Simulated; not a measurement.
# Cd6Nb2, r2SCAN: a self-consistent calculation at fixed positions

Program: an electronic-structure code (development build), plane waves with its own PAW datasets. The cell is strained, with displaced atoms. It was generated, and needn't be a real material.

## Input

Lengths are in Å, energies in eV and positions fractional. Keys for the starting density, mixing and convergence are left out.

```yaml
crystal:
  lattice:
    - [8.179636, 0.007448, 0.045798]
    - [0.003724, 4.057791, -0.00251]
    - [0.022899, -0.00251, 4.040996]
  atoms:
    - { symbol: Cd, position: [0.010576, 0.568376, 0.570735] }
    - { symbol: Cd, position: [0.485158, 0.480741, 0.524552] }
    - { symbol: Cd, position: [0.225381, 0.977842, 0.459256] }
    - { symbol: Cd, position: [0.742056, 0.94825, 0.501402] }
    - { symbol: Cd, position: [0.243469, 0.529819, 0.011448] }
    - { symbol: Cd, position: [0.754714, 0.514645, 0.011818] }
    - { symbol: Nb, position: [0.967151, 0.965232, 0.021559] }
    - { symbol: Nb, position: [0.454985, 0.982355, 0.079859] }
kpoints:
  mp_grid: { grid: [3, 5, 5], shift: [0.0, 0.5, 0.5] }
magnetization:
  spin_polarized: false
scf:
  occupations: { method: fermi_dirac, width: 0.0254 }
  lower_state_search: "off"
hamiltonian:
  pseudopotentials: { kind: paw }
  xc: r2scan
basis:
  ecutwfc: 500
```

## Result

- Free energy: -58729.9672 eV per cell, -7341.2459 eV per atom (its zero depends on the PAW datasets)
- Energy extrapolated to zero smearing: -58729.9637 eV per cell
- Valence electrons: 146
- k-points at the start of the run: 38
- Spin: not polarised

Electrons near each atom are the smooth valence density's integral over a sphere (radii in Å: Cd 1.40, Nb 1.40). The spheres may overlap, only waves up to 11 Å⁻¹ are summed, and the values aren't ionic charges.

| Atom | Electrons |
|---|---|
| Cd 1 | 19.36 |
| Cd 2 | 19.13 |
| Cd 3 | 19.39 |
| Cd 4 | 19.17 |
| Cd 5 | 19.30 |
| Cd 6 | 19.18 |
| Nb 7 | 11.61 |
| Nb 8 | 11.53 |

Long-wave Fourier components of the smooth valence density, as its integral over the cell times exp(-iG·r), in electrons:

| h k l | d, Å | Re | Im |
|---|---|---|---|
| 1 0 0 | 8.179 | 3.54 | -3.66 |
| 2 0 0 | 4.090 | -15.4 | 2.54 |
| 0 1 0 | 4.058 | -13.1 | 19.3 |
| 0 0 1 | 4.041 | -12.8 | -2.46 |
| 1 0 1 | 3.639 | -2.19 | 7.52 |
| 1 1 0 | 3.638 | 0.61 | 10.2 |
| 1 -1 0 | 3.632 | 2.99 | -8.22 |
| 1 0 -1 | 3.607 | 6.00 | -4.88 |
| 2 0 1 | 2.891 | -13.4 | 18.8 |
| 2 1 0 | 2.883 | -11.2 | -3.53 |
| 2 -1 0 | 2.878 | -13.5 | 4.01 |
| 0 1 -1 | 2.865 | -14.5 | 8.66 |
| 0 1 1 | 2.861 | -16.3 | -15.9 |
| 2 0 -1 | 2.858 | -16.2 | 0.48 |

This state isn't known to be the ground state.
